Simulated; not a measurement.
# CePt2, r2SCAN: a self-consistent calculation at fixed positions

Program: an electronic-structure code (development build), plane waves with its own PAW datasets. The cell is a known structure type with other elements put in, at an estimated volume. It was generated, and needn't be a real material.

## Input

Lengths are in Å, energies in eV and positions fractional. Keys for the starting density, mixing and convergence are left out.

```yaml
crystal:
  lattice:
    - [0.0, 3.013146, 3.013146]
    - [3.013146, 0.0, 3.013146]
    - [3.013146, 3.013146, 0.0]
  atoms:
    - { symbol: Ce, position: [0.0, 0.0, 0.0] }
    - { symbol: Pt, position: [0.25, 0.25, 0.25] }
    - { symbol: Pt, position: [0.75, 0.75, 0.75] }
kpoints:
  mp_grid: { grid: [5, 5, 5], shift: [0.0, 0.0, 0.0] }
magnetization:
  spin_polarized: false
scf:
  occupations: { method: fermi_dirac }
  lower_state_search: standard
hamiltonian:
  pseudopotentials: { kind: paw }
  xc: r2scan
basis:
  ecutwfc: 500
```

## Result

- Free energy: -31663.1710 eV per cell, -10554.3903 eV per atom (its zero depends on the PAW datasets)
- Energy extrapolated to zero smearing: -31663.1385 eV per cell
- Valence electrons: 48
- k-points at the start of the run: 10
- Spin: not polarised

Electrons near each atom are the smooth valence density's integral over a sphere (radii in Å: Ce 1.40, Pt 1.40). The spheres may overlap, only waves up to 11 Å⁻¹ are summed, and the values aren't ionic charges.

| Atom | Electrons |
|---|---|
| Ce 1 | 10.13 |
| Pt 2 | 17.42 |
| Pt 3 | 17.42 |

Long-wave Fourier components of the smooth valence density, as the integral over the cell of the density times exp(-iG·r), in electrons:

| h k l | d, Å | Re | Im |
|---|---|---|---|
| 0 0 1 | 3.479 | 5.76 | 0.00 |
| 0 1 0 | 3.479 | 5.76 | 0.00 |
| 1 0 0 | 3.479 | 5.76 | 0.00 |
| 1 1 1 | 3.479 | 5.76 | 0.00 |
| 0 1 1 | 3.013 | -17.3 | 0.00 |
| 1 0 1 | 3.013 | -17.3 | 0.00 |
| 1 1 0 | 3.013 | -17.3 | 0.00 |
| 0 1 -1 | 2.131 | 16.2 | 0.00 |
| 1 0 -1 | 2.131 | 16.2 | 0.00 |
| 1 1 2 | 2.131 | 16.2 | 0.00 |
| 1 -1 0 | 2.131 | 16.2 | 0.00 |
| 1 2 1 | 2.131 | 16.2 | 0.00 |
| 2 1 1 | 2.131 | 16.2 | 0.00 |
| 1 1 -1 | 1.817 | 0.71 | 0.00 |

This state isn't known to be the ground state. Spin polarisation was switched off, and a magnetic state may lie much lower.
